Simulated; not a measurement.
# I2Sb2Se4Cu2, r2SCAN: a self-consistent calculation at fixed positions

Program: an electronic-structure code (development build), plane waves with its own PAW datasets. The cell is a slab in vacuum. It was generated, and needn't be a real material.

## Input

Lengths are in Å, energies in eV and positions fractional. Keys for the starting density, mixing and convergence are left out.

```yaml
crystal:
  lattice:
    - [10.210033, 0.0, 0.0]
    - [0.129222, -7.014031, 0.0]
    - [0.0, 0.0, 20.23326995]
  atoms:
    - { symbol: I, position: [0.924241, 0.630636, 0.50583463] }
    - { symbol: I, position: [0.083821, 0.14162, 0.55010802] }
    - { symbol: Sb, position: [0.314826, 0.482312, 0.50048434] }
    - { symbol: Sb, position: [0.69225, 0.260509, 0.57989984] }
    - { symbol: Se, position: [0.753867, 0.097718, 0.44835204] }
    - { symbol: Se, position: [0.276424, 0.846929, 0.42010016] }
    - { symbol: Se, position: [0.551043, 0.619575, 0.51992105] }
    - { symbol: Se, position: [0.463447, 0.140715, 0.56336915] }
    - { symbol: Cu, position: [0.49658, 0.94117, 0.43924955] }
    - { symbol: Cu, position: [0.013408, 0.953389, 0.43402232] }
kpoints:
  mp_grid: { grid: [2, 3, 1], shift: [0.0, 0.0, 0.0] }
magnetization:
  spin_polarized: false
scf:
  occupations: { method: cold, width: 0.1022 }
  lower_state_search: "off"
hamiltonian:
  pseudopotentials: { kind: paw }
  xc: r2scan
efield:
  axis: 3
  dipole_correction: true
  amplitude: -0.093
basis:
  ecutwfc: 500
```

## Result

- Free energy: -63225.1099 eV per cell, -6322.5110 eV per atom (its zero depends on the PAW datasets)
- Energy extrapolated to zero smearing: -63225.1089 eV per cell
- Valence electrons: 166
- k-points at the start of the run: 4
- Spin: not polarised

Electrons near each atom are the smooth valence density's integral over a sphere (radii in Å: I 1.40, Sb 1.40, Se 1.40, Cu 1.40). The spheres may overlap, only waves up to 11 Å⁻¹ are summed, and the values aren't ionic charges.

| Atom | Electrons |
|---|---|
| I 1 | 14.99 |
| I 2 | 15.01 |
| Sb 3 | 12.74 |
| Sb 4 | 12.83 |
| Se 5 | 14.69 |
| Se 6 | 14.81 |
| Se 7 | 14.78 |
| Se 8 | 14.90 |
| Cu 9 | 18.06 |
| Cu 10 | 17.95 |

Long-wave Fourier components of the smooth valence density, as its integral over the cell times exp(-iG·r), in electrons:

| h k l | d, Å | Re | Im |
|---|---|---|---|
| 0 0 1 | 20.233 | -154 | -6.17 |
| 1 0 0 | 10.208 | -14.1 | -0.93 |
| 0 0 2 | 10.117 | 123 | 11.1 |
| 1 0 1 | 9.114 | 6.40 | -3.91 |
| 1 0 -1 | 9.114 | 19.0 | 5.16 |
| 1 0 2 | 7.186 | 0.72 | 8.04 |
| 1 0 -2 | 7.186 | -18.8 | -7.68 |
| 0 1 0 | 7.014 | 38.1 | -1.32 |
| 0 0 3 | 6.744 | -79.2 | -13.7 |
| 0 1 1 | 6.627 | -12.5 | -16.1 |
| 0 1 -1 | 6.627 | -52.8 | 16.5 |
| 1 1 0 | 5.831 | 19.2 | 0.62 |
| 0 1 2 | 5.764 | -17.2 | 32.2 |
| 0 1 -2 | 5.764 | 52.4 | -26.6 |

This state isn't known to be the ground state.
